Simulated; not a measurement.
# Li2Dy2Se4, PBE +U: a self-consistent calculation at fixed positions

Program: an electronic-structure code (development build), plane waves with its own PAW datasets. The cell is a known structure type with other elements put in, at an estimated volume. It was generated, and needn't be a real material.

## Input

Lengths are in Å, energies in eV and positions fractional. Keys for the starting density, mixing and convergence are left out.

```yaml
crystal:
  lattice:
    - [0.0, 6.86597215, 0.0]
    - [-3.96407497, 4.57731178, 6.54391306]
    - [0.0, 4.57731178, 6.54391306]
  atoms:
    - { symbol: Li, position: [0.0, 0.0, 0.0], spin: 0.0 }
    - { symbol: Li, position: [0.5, 0.5, 0.5], spin: 0.0 }
    - { symbol: Dy, position: [0.0, 0.0, 0.5], spin: 5.0 }
    - { symbol: Dy, position: [0.5, 0.5, 0.0], spin: -5.0 }
    - { symbol: Se, position: [0.01336, 0.5, 0.22996], spin: 0.0 }
    - { symbol: Se, position: [0.51336, 0.0, 0.72996], spin: 0.0 }
    - { symbol: Se, position: [0.48664, 0.0, 0.27004], spin: 0.0 }
    - { symbol: Se, position: [0.98664, 0.5, 0.77004], spin: 0.0 }
kpoints:
  mp_grid: { grid: [3, 5, 5], shift: [0.5, 0.0, 0.0] }
magnetization:
  spin_polarized: true
scf:
  occupations: { method: fermi_dirac, width: 0.0123 }
hamiltonian:
  pseudopotentials: { kind: paw }
  xc: pbe
  hubbard: { projectors: atomic, sites: [{ species: Dy, l: f, u_eff: 3.09 }] }
basis:
  ecutwfc: 420
```

## Result

- Free energy: -43508.1758 eV per cell, -5438.5220 eV per atom (its zero depends on the PAW datasets)
- Energy extrapolated to zero smearing: -43508.1758 eV per cell
- Valence electrons: 110
- k-points at the start of the run: 24
- Spin: collinear
- Total spin moment of the cell: about 0.0 μB

Electrons near each atom are the smooth valence density's integral over a sphere (radii in Å: Li 1.40, Dy 1.40, Se 1.40). The spheres may overlap, only waves up to 11 Å⁻¹ are summed, and the values aren't ionic charges. The spin moments are the program's own, from other spheres that don't overlap.

| Atom | Electrons | Spin moment, μB |
|---|---|---|
| Li 1 | 2.40 | 0.00 |
| Li 2 | 2.40 | 0.00 |
| Dy 3 | 17.88 | 4.93 |
| Dy 4 | 17.88 | -4.93 |
| Se 5 | 15.21 | 0.00 |
| Se 6 | 15.21 | 0.00 |
| Se 7 | 15.21 | 0.00 |
| Se 8 | 15.21 | 0.00 |

Long-wave Fourier components of the smooth valence density, as its integral over the cell times exp(-iG·r), in electrons:

| h k l | d, Å | Re | Im |
|---|---|---|---|
| 0 1 1 | 6.544 | -37.6 | 0.00 |
| 1 0 1 | 3.382 | -21.2 | 0.00 |
| 1 2 1 | 3.382 | -21.2 | 0.00 |
| 2 1 1 | 3.382 | -21.2 | 0.00 |
| 0 2 2 | 3.272 | -14.4 | 0.00 |
| 1 1 0 | 3.240 | -15.7 | 0.00 |
| 1 -1 0 | 3.240 | -15.7 | 0.00 |
| 2 2 2 | 3.240 | -15.7 | 0.00 |
| 1 1 2 | 2.813 | 68.6 | 0.00 |
| 1 3 2 | 2.813 | 68.6 | 0.00 |
| 2 0 0 | 2.813 | 68.6 | 0.00 |
| 1 0 -1 | 2.584 | -10.6 | 0.00 |
| 1 -2 -1 | 2.584 | -10.6 | 0.00 |
| 2 3 3 | 2.584 | -10.7 | 0.00 |

This state isn't known to be the ground state. An open f shell has many self-consistent states, and a run often ends in a higher one.
